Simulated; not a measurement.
# PtCoF6, LDA +U: a self-consistent calculation at fixed positions

Program: an electronic-structure code (development build), plane waves with its own PAW datasets. The cell matches entry 1536613 of the Crystallography Open Database, at 1.010 times its volume per atom.

## Input

Lengths are in Å, energies in eV and positions fractional. Keys for the starting density, mixing and convergence are left out.

```yaml
crystal:
  lattice:
    - [5.0165, 0.0, 0.0]
    - [-2.50825, 4.34442, 0.0]
    - [0.0, -2.896277, 4.618521]
  atoms:
    - { symbol: Pt, position: [0.0, 0.0, 0.0], spin: 0.0 }
    - { symbol: Co, position: [0.5, 0.0, 0.5], spin: 3.0 }
    - { symbol: F, position: [0.236, 0.876, 0.751], spin: 0.0 }
    - { symbol: F, position: [0.875, 0.111, 0.751], spin: 0.0 }
    - { symbol: F, position: [0.64, 0.515, 0.751], spin: 0.0 }
    - { symbol: F, position: [0.764, 0.124, 0.249], spin: 0.0 }
    - { symbol: F, position: [0.125, 0.889, 0.249], spin: 0.0 }
    - { symbol: F, position: [0.36, 0.485, 0.249], spin: 0.0 }
kpoints:
  mp_grid: { grid: [4, 5, 4], shift: [0.5, 0.5, 0.5] }
magnetization:
  spin_polarized: true
scf:
  occupations: { method: gaussian, width: 0.1056 }
hamiltonian:
  pseudopotentials: { kind: paw }
  xc: lda
  hubbard:
    projectors: all-electron-ortho-atomic
    sites: [{ species: Co, l: d, u: 6.74, j: 0.54 }]
    double_counting: amf
basis:
  ecutwfc: 420
```

## Result

- Free energy: -22069.0624 eV per cell, -2758.6328 eV per atom (its zero depends on the PAW datasets)
- Energy extrapolated to zero smearing: -22069.0624 eV per cell
- Valence electrons: 77
- k-points at the start of the run: 40
- Spin: collinear
- Total spin moment of the cell: about 1.0 μB

Electrons near each atom are the smooth valence density's integral over a sphere (radii in Å: Pt 1.40, Co 1.39, F 0.96). The spheres may overlap, only waves up to 11 Å⁻¹ are summed, and the values aren't ionic charges. The spin moments are the program's own, from other spheres that don't overlap.

| Atom | Electrons | Spin moment, μB |
|---|---|---|
| Pt 1 | 18.02 | 0.03 |
| Co 2 | 16.59 | 0.85 |
| F 3 | 6.75 | 0.01 |
| F 4 | 6.74 | 0.01 |
| F 5 | 6.75 | 0.01 |
| F 6 | 6.75 | 0.01 |
| F 7 | 6.74 | 0.01 |
| F 8 | 6.75 | 0.01 |

Eigenvalues of the Hubbard occupation matrices (spin up; spin down):

- Co 2 3d: 0.06 0.98 0.99 1.00 1.00; 0.07 0.08 0.99 0.99 1.00

Long-wave Fourier components of the smooth valence density, as its integral over the cell times exp(-iG·r), in electrons:

| h k l | d, Å | Re | Im |
|---|---|---|---|
| 0 0 1 | 4.619 | -0.27 | 0.00 |
| 0 1 -1 | 4.145 | 1.15 | 0.00 |
| 1 0 0 | 4.145 | 1.16 | 0.00 |
| 1 -1 0 | 4.145 | 1.16 | 0.00 |
| 1 0 -1 | 3.681 | 31.4 | 0.00 |
| 1 -1 1 | 3.681 | 31.4 | 0.00 |
| 0 1 0 | 3.681 | 31.4 | 0.00 |
| 0 1 -2 | 2.708 | 16.4 | 0.00 |
| 1 0 1 | 2.708 | 16.4 | 0.00 |
| 1 -1 -1 | 2.708 | 16.4 | 0.00 |
| 2 -1 0 | 2.508 | 6.75 | 0.00 |
| 1 1 -1 | 2.508 | 6.75 | 0.00 |
| 1 -2 1 | 2.508 | 6.76 | 0.00 |
| 0 1 1 | 2.336 | -4.03 | 0.00 |

This state isn't known to be the ground state.
